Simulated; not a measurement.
# Ag3Sm3Ge3, PBE: a self-consistent calculation at fixed positions

Program: an electronic-structure code (development build), plane waves with its own PAW datasets. The cell is disordered. It was generated, and needn't be a real material.

## Input

Lengths are in Å, energies in eV and positions fractional. Keys for the starting density, mixing and convergence are left out.

```yaml
crystal:
  lattice:
    - [5.568052, -0.86618, 0.945294]
    - [0.905203, 6.028133, 0.16968]
    - [-1.849879, -0.017437, 5.512163]
  atoms:
    - { symbol: Ag, position: [0.793796, 0.888176, 0.46593] }
    - { symbol: Ag, position: [0.248948, 0.813698, 0.598581] }
    - { symbol: Ag, position: [0.607181, 0.508101, 0.544351] }
    - { symbol: Sm, position: [0.385545, 0.808323, 0.102422] }
    - { symbol: Sm, position: [0.064304, 0.429694, 0.328249] }
    - { symbol: Sm, position: [0.979592, 0.21937, 0.81602] }
    - { symbol: Ge, position: [0.593723, 0.383048, 0.087439] }
    - { symbol: Ge, position: [0.440709, 0.135892, 0.463383] }
    - { symbol: Ge, position: [0.873657, 0.747835, 0.000563] }
kpoints:
  mp_grid: { grid: [3, 3, 3], shift: [0.5, 0.0, 0.5] }
magnetization:
  spin_polarized: false
scf:
  occupations: { method: fermi_dirac }
  lower_state_search: "off"
hamiltonian:
  pseudopotentials: { kind: paw }
  xc: pbe
basis:
  ecutwfc: 420
```

## Result

- Free energy: -60377.3231 eV per cell, -6708.5915 eV per atom (its zero depends on the PAW datasets)
- Energy extrapolated to zero smearing: -60376.2154 eV per cell
- Valence electrons: 147
- k-points at the start of the run: 14
- Spin: not polarised

Electrons near each atom are the smooth valence density's integral over a sphere (radii in Å: Ag 1.40, Sm 1.40, Ge 1.40). The spheres may overlap, only waves up to 11 Å⁻¹ are summed, and the values aren't ionic charges.

| Atom | Electrons |
|---|---|
| Ag 1 | 18.25 |
| Ag 2 | 18.25 |
| Ag 3 | 18.24 |
| Sm 4 | 13.82 |
| Sm 5 | 13.87 |
| Sm 6 | 13.76 |
| Ge 7 | 12.86 |
| Ge 8 | 13.15 |
| Ge 9 | 12.88 |

Long-wave Fourier components of the smooth valence density, as its integral over the cell times exp(-iG·r), in electrons:

| h k l | d, Å | Re | Im |
|---|---|---|---|
| 0 1 0 | 6.096 | -3.40 | 15.9 |
| 0 0 1 | 5.744 | -25.7 | -6.07 |
| 1 0 0 | 5.647 | -6.49 | 9.01 |
| 1 0 -1 | 4.375 | 8.49 | -6.34 |
| 0 1 -1 | 4.232 | -7.37 | -10.4 |
| 1 -1 0 | 4.152 | 1.23 | -11.2 |
| 1 1 0 | 4.134 | 8.26 | -8.75 |
| 0 1 1 | 4.131 | -7.35 | 5.64 |
| 1 0 1 | 3.751 | 12.2 | 12.0 |
| 1 1 -1 | 3.580 | -8.78 | -24.6 |
| 1 -1 -1 | 3.529 | -2.22 | -1.98 |
| 1 -1 1 | 3.221 | -2.49 | 6.09 |
| 1 1 1 | 3.168 | 15.9 | 11.0 |
| 0 2 0 | 3.048 | -13.2 | 29.6 |

This state isn't known to be the ground state.
